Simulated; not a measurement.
# Ga15N16, r2SCAN: a self-consistent calculation at fixed positions

Program: an electronic-structure code (development build), plane waves with its own PAW datasets. The cell is a crystal's, with a point defect. It was generated, and needn't be a real material. It carries a charge of -2 e.

## Input

Lengths are in Å, energies in eV and positions fractional. Keys for the starting density, mixing and convergence are left out.

```yaml
crystal:
  lattice:
    - [6.39832362, 0.0, 0.0]
    - [-3.19916181, 5.5411108, 0.0]
    - [0.0, 0.0, 10.33329265]
  atoms:
    - { symbol: Ga, position: [0.166666667, 0.833333333, 0.5] }
    - { symbol: Ga, position: [0.166666667, 0.333333333, 0.0] }
    - { symbol: Ga, position: [0.166666667, 0.333333333, 0.5] }
    - { symbol: Ga, position: [0.666666667, 0.833333333, 0.0] }
    - { symbol: Ga, position: [0.666666667, 0.833333333, 0.5] }
    - { symbol: Ga, position: [0.666666667, 0.333333333, 0.0] }
    - { symbol: Ga, position: [0.666666667, 0.333333333, 0.5] }
    - { symbol: Ga, position: [0.333333333, 0.666666667, 0.25] }
    - { symbol: Ga, position: [0.333333333, 0.666666667, 0.75] }
    - { symbol: Ga, position: [0.333333333, 0.166666667, 0.25] }
    - { symbol: Ga, position: [0.333333333, 0.166666667, 0.75] }
    - { symbol: Ga, position: [0.833333333, 0.666666667, 0.25] }
    - { symbol: Ga, position: [0.833333333, 0.666666667, 0.75] }
    - { symbol: Ga, position: [0.833333333, 0.166666667, 0.25] }
    - { symbol: Ga, position: [0.833333333, 0.166666667, 0.75] }
    - { symbol: "N", position: [0.166666667, 0.833333333, 0.1895], spin: 0.25 }
    - { symbol: "N", position: [0.166666667, 0.833333333, 0.6895] }
    - { symbol: "N", position: [0.166666667, 0.333333333, 0.1895] }
    - { symbol: "N", position: [0.166666667, 0.333333333, 0.6895] }
    - { symbol: "N", position: [0.666666667, 0.833333333, 0.1895] }
    - { symbol: "N", position: [0.666666667, 0.833333333, 0.6895] }
    - { symbol: "N", position: [0.666666667, 0.333333333, 0.1895] }
    - { symbol: "N", position: [0.666666667, 0.333333333, 0.6895] }
    - { symbol: "N", position: [0.333333333, 0.666666667, 0.4395] }
    - { symbol: "N", position: [0.333333333, 0.666666667, 0.9395], spin: 0.25 }
    - { symbol: "N", position: [0.333333333, 0.166666667, 0.4395] }
    - { symbol: "N", position: [0.333333333, 0.166666667, 0.9395], spin: 0.25 }
    - { symbol: "N", position: [0.833333333, 0.666666667, 0.4395] }
    - { symbol: "N", position: [0.833333333, 0.666666667, 0.9395], spin: 0.25 }
    - { symbol: "N", position: [0.833333333, 0.166666667, 0.4395] }
    - { symbol: "N", position: [0.833333333, 0.166666667, 0.9395] }
kpoints:
  mp_grid: { grid: [3, 3, 2], shift: [0.0, 0.0, 0.5] }
magnetization:
  spin_polarized: true
scf:
  occupations: { method: fermi_dirac }
hamiltonian:
  pseudopotentials: { kind: paw }
  xc: r2scan
basis:
  ecutwfc: 500
total_charge: -2
```

## Result

- Free energy: -63005.0950 eV per cell, -2032.4224 eV per atom (its zero depends on the PAW datasets)
- Energy extrapolated to zero smearing: -63005.0704 eV per cell
- Valence electrons: 277
- k-points at the start of the run: 4
- Spin: collinear

Electrons near each atom are the smooth valence density's integral over a sphere (radii in Å: Ga 1.40, N 1.02). The spheres may overlap, only waves up to 11 Å⁻¹ are summed, and the values aren't ionic charges. The spin moments are the program's own, from other spheres that don't overlap.

| Atom | Electrons | Spin moment, μB |
|---|---|---|
| Ga 1 | 13.00 | 0.00 |
| Ga 2 | 12.96 | 0.00 |
| Ga 3 | 13.00 | 0.00 |
| Ga 4 | 12.96 | 0.00 |
| Ga 5 | 13.00 | 0.00 |
| Ga 6 | 12.96 | 0.00 |
| Ga 7 | 13.00 | 0.00 |
| Ga 8 | 12.99 | 0.00 |
| Ga 9 | 12.97 | 0.00 |
| Ga 10 | 12.99 | 0.00 |
| Ga 11 | 12.97 | 0.00 |
| Ga 12 | 12.99 | 0.00 |
| Ga 13 | 12.97 | 0.00 |
| Ga 14 | 12.99 | 0.00 |
| Ga 15 | 12.98 | 0.00 |
| N 16 | 4.90 | 0.01 |
| N 17 | 5.05 | 0.00 |
| N 18 | 5.06 | 0.00 |
| N 19 | 5.06 | 0.00 |
| N 20 | 5.06 | 0.00 |
| N 21 | 5.06 | 0.00 |
| N 22 | 5.06 | 0.00 |
| N 23 | 5.06 | 0.00 |
| N 24 | 5.06 | 0.00 |
| N 25 | 4.85 | 0.28 |
| N 26 | 5.06 | 0.00 |
| N 27 | 4.85 | 0.28 |
| N 28 | 5.06 | 0.00 |
| N 29 | 4.85 | 0.28 |
| N 30 | 5.06 | 0.00 |
| N 31 | 5.05 | 0.00 |

Long-wave Fourier components of the smooth valence density, as the integral over the cell of the density times exp(-iG·r), in electrons:

| h k l | d, Å | Re | Im |
|---|---|---|---|
| 0 0 1 | 10.333 | -12.2 | -0.04 |
| 0 1 0 | 5.541 | -5.60 | -9.56 |
| 1 0 0 | 5.541 | -5.60 | 9.56 |
| 1 -1 0 | 5.541 | 5.60 | 9.56 |
| 0 0 2 | 5.167 | -11.0 | 0.06 |
| 0 1 1 | 4.883 | -5.35 | -9.43 |
| 0 1 -1 | 4.883 | -5.52 | -9.26 |
| 1 0 1 | 4.883 | -5.52 | 9.26 |
| 1 0 -1 | 4.883 | -5.35 | 9.43 |
| 1 -1 1 | 4.883 | 5.35 | 9.43 |
| 1 -1 -1 | 4.883 | 5.52 | 9.26 |
| 0 1 2 | 3.779 | -4.99 | -8.72 |
| 0 1 -2 | 3.779 | -5.03 | -8.58 |
| 1 0 2 | 3.779 | -5.03 | 8.58 |

This state isn't known to be the ground state.
